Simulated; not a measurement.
# W2BiCuO8, r2SCAN +U: a self-consistent calculation at fixed positions

Program: an electronic-structure code (development build), plane waves with its own PAW datasets. The cell matches entry 2002544 of the Crystallography Open Database, at 1.042 times its volume per atom.

## Input

Lengths are in Å, energies in eV and positions fractional. Keys for the starting density, mixing and convergence are left out.

```yaml
crystal:
  lattice:
    - [6.158808, 0.0, 0.0]
    - [-2.137859, 5.785579, 0.0]
    - [-0.164749, -2.127344, 4.605651]
  atoms:
    - { symbol: W, position: [0.0449, 0.6198, 0.3987] }
    - { symbol: W, position: [0.3816, 0.5812, 0.8943] }
    - { symbol: Bi, position: [0.7119, 0.0995, 0.6489] }
    - { symbol: Cu, position: [0.2125, 0.1007, 0.1463] }
    - { symbol: O, position: [0.167, 0.794, 0.186] }
    - { symbol: O, position: [0.943, 0.847, 0.621] }
    - { symbol: O, position: [0.796, 0.367, 0.119] }
    - { symbol: O, position: [0.204, 0.392, 0.102] }
    - { symbol: O, position: [0.497, 0.365, 0.647] }
    - { symbol: O, position: [0.66, 0.815, 0.096] }
    - { symbol: O, position: [0.047, 0.411, 0.617] }
    - { symbol: O, position: [0.371, 0.792, 0.685] }
kpoints:
  mp_grid: { grid: [3, 4, 4], shift: [0.5, 0.5, 0.5] }
magnetization:
  spin_polarized: false
scf:
  occupations: { method: fermi_dirac }
  lower_state_search: "off"
hamiltonian:
  pseudopotentials: { kind: paw }
  xc: r2scan
  hubbard:
    projectors: all-electron-ortho-atomic
    sites:
      - { species: Cu, l: d, u_eff: 5.48 }
      - { species: W, l: d, u_eff: 1.2 }
basis:
  ecutwfc: 500
```

## Result

- Free energy: -44383.2469 eV per cell, -3698.6039 eV per atom (its zero depends on the PAW datasets)
- Energy extrapolated to zero smearing: -44383.2469 eV per cell
- Valence electrons: 110
- k-points at the start of the run: 24
- Spin: not polarised

Electrons near each atom are the smooth valence density's integral over a sphere (radii in Å: W 1.40, Bi 1.40, Cu 1.40, O 0.95). The spheres may overlap, only waves up to 11 Å⁻¹ are summed, and the values aren't ionic charges.

| Atom | Electrons |
|---|---|
| W 1 | 13.69 |
| W 2 | 13.34 |
| Bi 3 | 12.46 |
| Cu 4 | 18.63 |
| O 5 | 5.85 |
| O 6 | 5.80 |
| O 7 | 5.77 |
| O 8 | 5.80 |
| O 9 | 5.73 |
| O 10 | 5.76 |
| O 11 | 5.78 |
| O 12 | 5.78 |

Eigenvalues of the Hubbard occupation matrices (for one spin):

- W 1 5d: 0.34 0.35 0.36 0.39 0.39
- W 2 5d: 0.34 0.35 0.36 0.38 0.39
- Cu 4 3d: 0.94 0.99 0.99 1.00 1.00

Long-wave Fourier components of the smooth valence density, as the integral over the cell of the density times exp(-iG·r), in electrons:

| h k l | d, Å | Re | Im |
|---|---|---|---|
| 1 0 0 | 5.672 | 7.88 | -19.9 |
| 0 1 0 | 5.252 | -2.03 | 1.23 |
| 1 -1 0 | 4.924 | -5.26 | 4.26 |
| 0 0 1 | 4.606 | 5.13 | -2.80 |
| 0 1 -1 | 4.530 | 2.75 | 0.72 |
| 1 0 -1 | 3.963 | 5.58 | 2.45 |
| 1 -1 1 | 3.827 | -1.72 | -1.75 |
| 1 1 -1 | 3.309 | 16.6 | -36.9 |
| 1 0 1 | 3.283 | -23.1 | -29.1 |
| 1 1 0 | 3.272 | 1.42 | 4.18 |
| 2 -1 0 | 3.037 | -14.2 | -24.1 |
| 1 -1 -1 | 3.036 | 33.1 | 9.35 |
| 1 -2 1 | 2.933 | 17.6 | -28.1 |
| 0 1 1 | 2.910 | -0.54 | -8.99 |

This state isn't known to be the ground state.
